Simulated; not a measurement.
# Pb2Ge2O7, r2SCAN: a self-consistent calculation at fixed positions

Program: an electronic-structure code (development build), plane waves with its own PAW datasets. The cell is a known structure type with other elements put in, at an estimated volume. It was generated, and needn't be a real material.

## Input

Lengths are in Å, energies in eV and positions fractional. Keys for the starting density, mixing and convergence are left out.

```yaml
crystal:
  lattice:
    - [3.400064, 4.487553, 0.0]
    - [3.400064, -4.487553, 0.0]
    - [1.088972, 0.0, -4.912032]
  atoms:
    - { symbol: Pb, position: [0.30714, 0.69286, 0.0] }
    - { symbol: Pb, position: [0.69286, 0.30714, 0.0] }
    - { symbol: Ge, position: [0.23254, 0.23254, 0.59248] }
    - { symbol: Ge, position: [0.76746, 0.76746, 0.40752] }
    - { symbol: O, position: [0.0, 0.0, 0.5] }
    - { symbol: O, position: [0.4084, 0.4084, 0.2718] }
    - { symbol: O, position: [0.5916, 0.5916, 0.7282] }
    - { symbol: O, position: [0.4049, 0.0733, 0.7879] }
    - { symbol: O, position: [0.9267, 0.5951, 0.2121] }
    - { symbol: O, position: [0.5951, 0.9267, 0.2121] }
    - { symbol: O, position: [0.0733, 0.4049, 0.7879] }
kpoints:
  mp_grid: { grid: [4, 4, 4], shift: [0.0, 0.0, 0.0] }
magnetization:
  spin_polarized: false
scf:
  occupations: { method: fermi_dirac }
  lower_state_search: "off"
hamiltonian:
  pseudopotentials: { kind: paw }
  xc: r2scan
basis:
  ecutwfc: 500
```

## Result

- Free energy: -36424.0024 eV per cell, -3311.2729 eV per atom (its zero depends on the PAW datasets)
- Energy extrapolated to zero smearing: -36423.9709 eV per cell
- Valence electrons: 98
- k-points at the start of the run: 24
- Spin: not polarised

Electrons near each atom are the smooth valence density's integral over a sphere (radii in Å: Pb 1.40, Ge 1.40, O 0.95). The spheres may overlap, only waves up to 11 Å⁻¹ are summed, and the values aren't ionic charges.

| Atom | Electrons |
|---|---|
| Pb 1 | 12.15 |
| Pb 2 | 12.15 |
| Ge 3 | 14.66 |
| Ge 4 | 14.66 |
| O 5 | 5.89 |
| O 6 | 5.79 |
| O 7 | 5.79 |
| O 8 | 5.77 |
| O 9 | 5.77 |
| O 10 | 5.77 |
| O 11 | 5.77 |

Long-wave Fourier components of the smooth valence density, as its integral over the cell times exp(-iG·r), in electrons:

| h k l | d, Å | Re | Im |
|---|---|---|---|
| 0 1 0 | 5.337 | -8.07 | 0.00 |
| 1 0 0 | 5.337 | -8.07 | 0.00 |
| 0 0 1 | 4.912 | -0.10 | 0.00 |
| 1 -1 0 | 4.488 | 12.9 | 0.00 |
| 0 1 1 | 3.975 | 3.87 | 0.00 |
| 1 0 1 | 3.975 | 3.87 | 0.00 |
| 0 1 -1 | 3.337 | -26.2 | 0.00 |
| 1 0 -1 | 3.337 | -26.2 | 0.00 |
| 1 1 0 | 3.320 | -13.4 | 0.00 |
| 1 -1 1 | 3.313 | -37.2 | 0.00 |
| 1 -1 -1 | 3.313 | -37.2 | 0.00 |
| 1 1 1 | 3.077 | 34.4 | 0.00 |
| 1 -2 0 | 2.728 | 9.84 | 0.00 |
| 2 -1 0 | 2.728 | 9.84 | 0.00 |

This state isn't known to be the ground state.
